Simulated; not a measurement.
# La2O2I2, PBE: a self-consistent calculation at fixed positions

Program: an electronic-structure code (development build), plane waves with its own PAW datasets. The cell matches entry 9009171 of the Crystallography Open Database, at 1.018 times its volume per atom.

## Input

Lengths are in Å, energies in eV and positions fractional. Keys for the starting density, mixing and convergence are left out.

```yaml
crystal:
  lattice:
    - [4.169259, 0.0, 0.0]
    - [0.0, 4.169259, 0.0]
    - [0.0, 0.0, 9.181626]
  atoms:
    - { symbol: La, position: [0.0, 0.5, 0.135] }
    - { symbol: La, position: [0.5, 0.0, 0.865] }
    - { symbol: O, position: [0.0, 0.0, 0.0] }
    - { symbol: O, position: [0.5, 0.5, 0.0] }
    - { symbol: I, position: [0.0, 0.5, 0.66] }
    - { symbol: I, position: [0.5, 0.0, 0.34] }
kpoints:
  mp_grid: { grid: [4, 4, 2], shift: [0.0, 0.0, 0.5] }
magnetization:
  spin_polarized: false
scf:
  occupations: { method: fermi_dirac }
  lower_state_search: "off"
hamiltonian:
  pseudopotentials: { kind: paw }
  xc: pbe
basis:
  ecutwfc: 420
```

## Result

- Free energy: -28672.5957 eV per cell, -4778.7659 eV per atom (its zero depends on the PAW datasets)
- Energy extrapolated to zero smearing: -28672.5957 eV per cell
- Valence electrons: 68
- k-points at the start of the run: 6
- Spin: not polarised

Electrons near each atom are the smooth valence density's integral over a sphere (radii in Å: La 1.40, O 0.95, I 1.40). The spheres may overlap, only waves up to 11 Å⁻¹ are summed, and the values aren't ionic charges.

| Atom | Electrons |
|---|---|
| La 1 | 8.20 |
| La 2 | 8.20 |
| O 3 | 5.67 |
| O 4 | 5.67 |
| I 5 | 15.13 |
| I 6 | 15.13 |

Long-wave Fourier components of the smooth valence density, as its integral over the cell times exp(-iG·r), in electrons:

| h k l | d, Å | Re | Im |
|---|---|---|---|
| 0 0 1 | 9.182 | 7.37 | 0.00 |
| 0 0 2 | 4.591 | -2.10 | 0.00 |
| 0 1 1 | 3.796 | 0.00 | -12.1 |
| 0 1 -1 | 3.796 | 0.00 | 12.1 |
| 1 0 1 | 3.796 | 0.00 | 12.1 |
| 1 0 -1 | 3.796 | 0.00 | -12.1 |
| 0 1 2 | 3.086 | 0.00 | 27.2 |
| 0 1 -2 | 3.086 | 0.00 | -27.2 |
| 1 0 2 | 3.086 | 0.00 | -27.2 |
| 1 0 -2 | 3.086 | 0.00 | 27.2 |
| 0 0 3 | 3.061 | 22.7 | 0.00 |
| 1 1 0 | 2.948 | -18.7 | 0.00 |
| 1 -1 0 | 2.948 | -18.7 | 0.00 |
| 1 1 1 | 2.807 | 14.1 | 0.00 |

This state isn't known to be the ground state.
